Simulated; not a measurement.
# Au2Lu, r2SCANh: a self-consistent calculation at fixed positions

Program: an electronic-structure code (development build), plane waves with its own PAW datasets. The cell is a known structure type with other elements put in, then strained and with its atoms displaced. It was generated, and needn't be a real material.

## Input

Lengths are in Å, energies in eV and positions fractional. Keys for the starting density, mixing and convergence are left out.

```yaml
crystal:
  lattice:
    - [4.704499, 0.038596, 0.065183]
    - [-2.318824, 4.078217, -0.052432]
    - [0.04261, -0.014976, 3.072145]
  atoms:
    - { symbol: Au, position: [0.342501, 0.681072, 0.452311] }
    - { symbol: Au, position: [0.645958, 0.317548, 0.523659] }
    - { symbol: Lu, position: [0.036952, 0.008541, 0.016071] }
kpoints:
  mp_grid: { grid: [3, 3, 4], shift: [0, 0, 0] }
magnetization:
  spin_polarized: false
scf:
  occupations: { method: fermi_dirac, width: 0.1374 }
hamiltonian:
  pseudopotentials: { kind: paw }
  xc: r2scanh
basis:
  ecutwfc: 500
```

## Result

The hybrid ran on the mesh above. Its free energy and density were then corrected to a 5×5×6 mesh, by adding the change that an r2SCAN run showed between the two meshes.

- Free energy: -41068.4029 eV per cell, -13689.4676 eV per atom (its zero depends on the PAW datasets)
- Valence electrons: 63
- k-points at the start of the run: 19
- Spin: not polarised

Electrons near each atom are the smooth valence density's integral over a sphere (radii in Å: Au 1.40, Lu 1.40). The spheres may overlap, only waves up to 11 Å⁻¹ are summed, and the values aren't ionic charges.

| Atom | Electrons |
|---|---|
| Au 1 | 18.03 |
| Au 2 | 18.03 |
| Lu 3 | 22.86 |

Long-wave Fourier components of the smooth valence density, as its integral over the cell times exp(-iG·r), in electrons:

| h k l | d, Å | Re | Im |
|---|---|---|---|
| 1 0 0 | 4.108 | 2.52 | -5.23 |
| 0 1 0 | 4.097 | 7.76 | -1.12 |
| 1 -1 0 | 4.050 | 5.00 | -4.01 |
| 0 0 1 | 3.071 | -6.05 | -3.53 |
| 1 0 1 | 2.483 | 21.6 | -4.12 |
| 1 -1 1 | 2.482 | 27.6 | -2.75 |
| 0 1 -1 | 2.469 | 18.9 | 0.45 |
| 0 1 1 | 2.446 | 26.2 | -1.39 |
| 1 0 -1 | 2.437 | 28.8 | -2.47 |
| 1 -1 -1 | 2.414 | 20.3 | -1.37 |
| 1 1 0 | 2.379 | 31.9 | -3.39 |
| 2 -1 0 | 2.351 | 31.1 | -4.56 |
| 1 -2 0 | 2.345 | 32.1 | -1.31 |
| 2 0 0 | 2.054 | 6.65 | -6.16 |

This state isn't known to be the ground state.
